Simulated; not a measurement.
# Hg2Bi2Cl2O4, revPBE0: a self-consistent calculation at fixed positions

Program: an electronic-structure code (development build), plane waves with its own PAW datasets. The cell is a known structure type with other elements put in, at an estimated volume. It was generated, and needn't be a real material.

## Input

Lengths are in Å, energies in eV and positions fractional. Keys for the starting density, mixing and convergence are left out.

```yaml
crystal:
  lattice:
    - [-5.453915, 0.0, 0.0]
    - [0.0, -5.403514, 0.0]
    - [2.726957, 0.0, 6.021405]
  atoms:
    - { symbol: Hg, position: [0.385, 0.75, 0.77] }
    - { symbol: Hg, position: [0.615, 0.25, 0.23] }
    - { symbol: Bi, position: [0.09, 0.75, 0.18] }
    - { symbol: Bi, position: [0.91, 0.25, 0.82] }
    - { symbol: Cl, position: [0.75, 0.75, 0.5] }
    - { symbol: Cl, position: [0.25, 0.25, 0.5] }
    - { symbol: O, position: [0.75, 0.0, 0.0] }
    - { symbol: O, position: [0.25, 0.5, 0.0] }
    - { symbol: O, position: [0.25, 0.0, 0.0] }
    - { symbol: O, position: [0.75, 0.5, 0.0] }
kpoints:
  mp_grid: { grid: [2, 2, 2], shift: [0, 0, 0] }
magnetization:
  spin_polarized: false
scf:
  occupations: { method: fermi_dirac }
hamiltonian:
  pseudopotentials: { kind: paw }
  xc: revpbe0
basis:
  ecutwfc: 420
```

## Result

The hybrid ran on the mesh above. Its free energy and density were then corrected to a 4×4×3 mesh, by adding the change that a revPBE run showed between the two meshes.

- Free energy: -56888.6385 eV per cell, -5688.8638 eV per atom (its zero depends on the PAW datasets)
- Valence electrons: 108
- k-points at the start of the run: 6
- Spin: not polarised

Electrons near each atom are the smooth valence density's integral over a sphere (radii in Å: Hg 1.40, Bi 1.40, Cl 1.28, O 0.95). The spheres may overlap, only waves up to 11 Å⁻¹ are summed, and the values aren't ionic charges.

| Atom | Electrons |
|---|---|
| Hg 1 | 18.31 |
| Hg 2 | 18.31 |
| Bi 3 | 12.78 |
| Bi 4 | 12.78 |
| Cl 5 | 6.20 |
| Cl 6 | 6.20 |
| O 7 | 5.68 |
| O 8 | 5.68 |
| O 9 | 5.68 |
| O 10 | 5.68 |

Long-wave Fourier components of the smooth valence density, as its integral over the cell times exp(-iG·r), in electrons:

| h k l | d, Å | Re | Im |
|---|---|---|---|
| 0 0 1 | 6.021 | 25.6 | 0.00 |
| 1 0 0 | 4.968 | -5.61 | 0.00 |
| 1 0 -1 | 4.968 | -5.61 | 0.00 |
| 0 1 1 | 4.022 | -11.7 | 0.00 |
| 0 1 -1 | 4.022 | 11.7 | 0.00 |
| 1 1 0 | 3.657 | 20.1 | 0.00 |
| 1 -1 0 | 3.657 | -20.1 | 0.00 |
| 1 1 -1 | 3.657 | -20.1 | 0.00 |
| 1 -1 -1 | 3.657 | 20.1 | 0.00 |
| 1 0 -2 | 3.233 | 12.5 | 0.00 |
| 1 0 1 | 3.233 | 12.5 | 0.00 |
| 0 0 2 | 3.011 | -9.17 | 0.00 |
| 1 1 -2 | 2.774 | -39.8 | 0.00 |
| 1 -1 -2 | 2.774 | 39.8 | 0.00 |

This state isn't known to be the ground state.
